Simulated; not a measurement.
# CdTe4Ag2Cs, r2SCAN: a self-consistent calculation at fixed positions

Program: an electronic-structure code (development build), plane waves with its own PAW datasets. The cell is a crystal's, with a point defect. It was generated, and needn't be a real material.

## Input

Lengths are in Å, energies in eV and positions fractional. Keys for the starting density, mixing and convergence are left out.

```yaml
crystal:
  lattice:
    - [6.868877, -0.111791, 0.189896]
    - [3.564678, -7.656705, 0.073447]
    - [-0.190188, -0.018484, -6.731418]
  atoms:
    - { symbol: Cd, position: [0.999859, 0.001142, 0.990565] }
    - { symbol: Te, position: [0.144253, 0.207073, 0.237601] }
    - { symbol: Te, position: [0.871147, 0.783362, 0.241415] }
    - { symbol: Te, position: [0.347192, 0.785674, 0.759982] }
    - { symbol: Te, position: [0.651112, 0.218315, 0.749991] }
    - { symbol: Ag, position: [0.001512, 0.996985, 0.50289] }
    - { symbol: Ag, position: [0.506259, 0.006193, 0.000525] }
    - { symbol: Cs, position: [0.509992, 0.498132, 0.257868] }
kpoints:
  mp_grid: { grid: [3, 3, 3], shift: [0.0, 0.0, 0.5] }
magnetization:
  spin_polarized: false
scf:
  occupations: { method: fermi_dirac }
  lower_state_search: "off"
hamiltonian:
  pseudopotentials: { kind: paw }
  xc: r2scan
basis:
  ecutwfc: 500
```

## Result

- Free energy: -57142.9031 eV per cell, -7142.8629 eV per atom (its zero depends on the PAW datasets)
- Energy extrapolated to zero smearing: -57142.7584 eV per cell
- Valence electrons: 131
- k-points at the start of the run: 14
- Spin: not polarised

Electrons near each atom are the smooth valence density's integral over a sphere (radii in Å: Cd 1.40, Te 1.40, Ag 1.40, Cs 1.40). The spheres may overlap, only waves up to 11 Å⁻¹ are summed, and the values aren't ionic charges.

| Atom | Electrons |
|---|---|
| Cd 1 | 18.72 |
| Te 2 | 14.02 |
| Te 3 | 14.02 |
| Te 4 | 14.04 |
| Te 5 | 14.04 |
| Ag 6 | 17.94 |
| Ag 7 | 17.92 |
| Cs 8 | 6.68 |

Long-wave Fourier components of the smooth valence density, as its integral over the cell times exp(-iG·r), in electrons:

| h k l | d, Å | Re | Im |
|---|---|---|---|
| 0 1 0 | 7.598 | 59.6 | -0.44 |
| 0 0 1 | 6.723 | 20.6 | -5.46 |
| 1 1 0 | 6.331 | 27.3 | 1.21 |
| 1 0 0 | 6.173 | 13.4 | -0.03 |
| 0 1 1 | 5.053 | 18.0 | 5.73 |
| 0 1 -1 | 5.018 | 17.5 | -6.81 |
| 1 1 -1 | 4.726 | -15.8 | -27.3 |
| 1 0 -1 | 4.673 | -13.7 | 23.9 |
| 1 1 1 | 4.501 | -15.3 | 27.1 |
| 1 0 1 | 4.431 | -14.2 | -23.7 |
| 1 2 0 | 4.141 | 9.51 | 1.51 |
| 1 -1 0 | 4.010 | 19.5 | -2.62 |
| 0 2 0 | 3.799 | 8.47 | -1.36 |
| 1 2 -1 | 3.571 | -14.0 | -42.2 |

This state isn't known to be the ground state.
